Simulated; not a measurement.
# Cl8Tl2PdHg2, a composed functional: a self-consistent calculation at fixed positions

Program: an electronic-structure code (development build), plane waves with its own PAW datasets. The cell is a crystal's, with a point defect. It was generated, and needn't be a real material.

## Input

Lengths are in Å, energies in eV and positions fractional. Keys for the starting density, mixing and convergence are left out.

```yaml
crystal:
  lattice:
    - [5.829482, 3.435523, -0.095082]
    - [5.799508, -3.384922, -0.082214]
    - [3.447023, 0.031976, -9.403241]
  atoms:
    - { symbol: Cl, position: [0.936286, 0.935435, 0.685798] }
    - { symbol: Cl, position: [0.078979, 0.102898, 0.320433] }
    - { symbol: Tl, position: [0.427533, 0.413115, 0.831168] }
    - { symbol: Tl, position: [0.64021, 0.575763, 0.156246] }
    - { symbol: Pd, position: [0.96111, 0.027206, 0.001095] }
    - { symbol: Cl, position: [0.337183, 0.361072, 0.49288] }
    - { symbol: Cl, position: [0.69252, 0.624444, 0.489464] }
    - { symbol: Cl, position: [0.146745, 0.128358, 0.611596] }
    - { symbol: Hg, position: [0.857383, 0.833057, 0.397806] }
    - { symbol: Cl, position: [0.914884, 0.364021, 0.844091] }
    - { symbol: Cl, position: [0.606833, 0.11538, 0.139866] }
    - { symbol: Cl, position: [0.110466, 0.595351, 0.121007] }
    - { symbol: Hg, position: [0.336575, 0.86162, 0.870112] }
kpoints:
  mp_grid: { grid: [3, 3, 2], shift: [0.0, 0.0, 0.0] }
magnetization:
  spin_polarized: false
scf:
  occupations: { method: fermi_dirac, width: 0.0283 }
  lower_state_search: "off"
hamiltonian:
  pseudopotentials: { kind: paw }
  xc: { exchange: { rpbe: 0.31, rpw86: 0.69 }, correlation: vwn5 }
basis:
  ecutwfc: 420
```

## Result

- Free energy: -67085.5649 eV per cell, -5160.4281 eV per atom (its zero depends on the PAW datasets)
- Energy extrapolated to zero smearing: -67085.5649 eV per cell
- Valence electrons: 140
- k-points at the start of the run: 10
- Spin: not polarised

Electrons near each atom are the smooth valence density's integral over a sphere (radii in Å: Cl 1.28, Tl 1.40, Pd 1.40, Hg 1.40). The spheres may overlap, only waves up to 11 Å⁻¹ are summed, and the values aren't ionic charges.

| Atom | Electrons |
|---|---|
| Cl 1 | 6.19 |
| Cl 2 | 6.13 |
| Tl 3 | 11.12 |
| Tl 4 | 11.09 |
| Pd 5 | 17.48 |
| Cl 6 | 6.15 |
| Cl 7 | 6.53 |
| Cl 8 | 6.20 |
| Hg 9 | 18.72 |
| Cl 10 | 6.28 |
| Cl 11 | 6.28 |
| Cl 12 | 6.19 |
| Hg 13 | 18.67 |

Long-wave Fourier components of the smooth valence density, as its integral over the cell times exp(-iG·r), in electrons:

| h k l | d, Å | Re | Im |
|---|---|---|---|
| 0 0 1 | 9.350 | 16.4 | 2.19 |
| 1 0 0 | 5.793 | 14.9 | 4.09 |
| 0 1 0 | 5.757 | 18.7 | 14.0 |
| 1 1 1 | 5.657 | 41.3 | -2.03 |
| 1 1 0 | 5.429 | 20.2 | -1.57 |
| 1 0 1 | 5.418 | 19.0 | -18.2 |
| 0 1 1 | 5.372 | 12.8 | -0.65 |
| 0 0 2 | 4.675 | 11.4 | 21.4 |
| 1 0 -1 | 4.545 | -29.4 | -1.78 |
| 0 1 -1 | 4.538 | -2.94 | -6.62 |
| 1 1 2 | 4.409 | 3.89 | 9.15 |
| 1 1 -1 | 4.100 | 13.4 | -24.9 |
| 1 0 2 | 4.042 | 20.8 | 5.36 |
| 0 1 2 | 4.015 | -2.26 | 14.2 |

This state isn't known to be the ground state.
